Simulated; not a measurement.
# Sc2Au2Si2, a composed functional: a self-consistent calculation at fixed positions

Program: an electronic-structure code (development build), plane waves with its own PAW datasets. The cell is strained, with displaced atoms. It was generated, and needn't be a real material.

## Input

Lengths are in Å, energies in eV and positions fractional. Keys for the starting density, mixing and convergence are left out.

```yaml
crystal:
  lattice:
    - [4.296214, -0.073763, 0.018984]
    - [-2.211988, 3.63469, -0.038831]
    - [0.030663, -0.054717, 6.942764]
  atoms:
    - { symbol: Sc, position: [0.940061, 0.968093, 0.473306] }
    - { symbol: Au, position: [0.661883, 0.412305, 0.213309] }
    - { symbol: Au, position: [0.709961, 0.343461, 0.79085] }
    - { symbol: Sc, position: [0.004686, 0.058148, 0.023482] }
    - { symbol: Si, position: [0.296793, 0.624389, 0.2749] }
    - { symbol: Si, position: [0.308902, 0.630997, 0.718664] }
kpoints:
  mp_grid: { grid: [3, 3, 2], shift: [0, 0, 0] }
magnetization:
  spin_polarized: false
scf:
  occupations: { method: gaussian, width: 0.1229 }
hamiltonian:
  pseudopotentials: { kind: paw }
  xc:
    exchange: pbe
    correlation: pbe
    exx: { coeff: 0.278, omega: 0.117 }
basis:
  ecutwfc: 420
```

## Result

The hybrid ran on the mesh above. Its free energy and density were then corrected to a 5×5×3 mesh, by adding the change that a PBE run showed between the two meshes.

- Free energy: -31852.9409 eV per cell, -5308.8235 eV per atom (its zero depends on the PAW datasets)
- Valence electrons: 68
- k-points at the start of the run: 10
- Spin: not polarised

Electrons near each atom are the smooth valence density's integral over a sphere (radii in Å: Sc 1.40, Au 1.40, Si 1.40). The spheres may overlap, only waves up to 11 Å⁻¹ are summed, and the values aren't ionic charges.

| Atom | Electrons |
|---|---|
| Sc 1 | 9.51 |
| Au 2 | 18.34 |
| Au 3 | 18.17 |
| Sc 4 | 9.58 |
| Si 5 | 3.84 |
| Si 6 | 3.57 |

Long-wave Fourier components of the smooth valence density, as the integral over the cell of the density times exp(-iG·r), in electrons:

| h k l | d, Å | Re | Im |
|---|---|---|---|
| 0 0 1 | 6.942 | 7.22 | -3.13 |
| 1 -1 0 | 3.745 | 3.45 | -17.1 |
| 1 0 0 | 3.632 | 2.36 | 24.0 |
| 0 1 0 | 3.596 | -7.48 | -17.0 |
| 0 0 2 | 3.471 | -12.7 | 0.79 |
| 1 -1 1 | 3.317 | -4.88 | -15.1 |
| 1 -1 -1 | 3.275 | 0.50 | 5.54 |
| 1 0 -1 | 3.219 | -0.52 | 2.01 |
| 1 0 1 | 3.217 | -2.64 | 4.58 |
| 0 1 -1 | 3.214 | -7.64 | -9.80 |
| 0 1 1 | 3.172 | -0.55 | -6.34 |
| 1 -1 2 | 2.566 | 15.5 | 13.9 |
| 1 -1 -2 | 2.526 | 16.3 | 19.7 |
| 0 1 -2 | 2.517 | 21.6 | 8.74 |

This state isn't known to be the ground state.
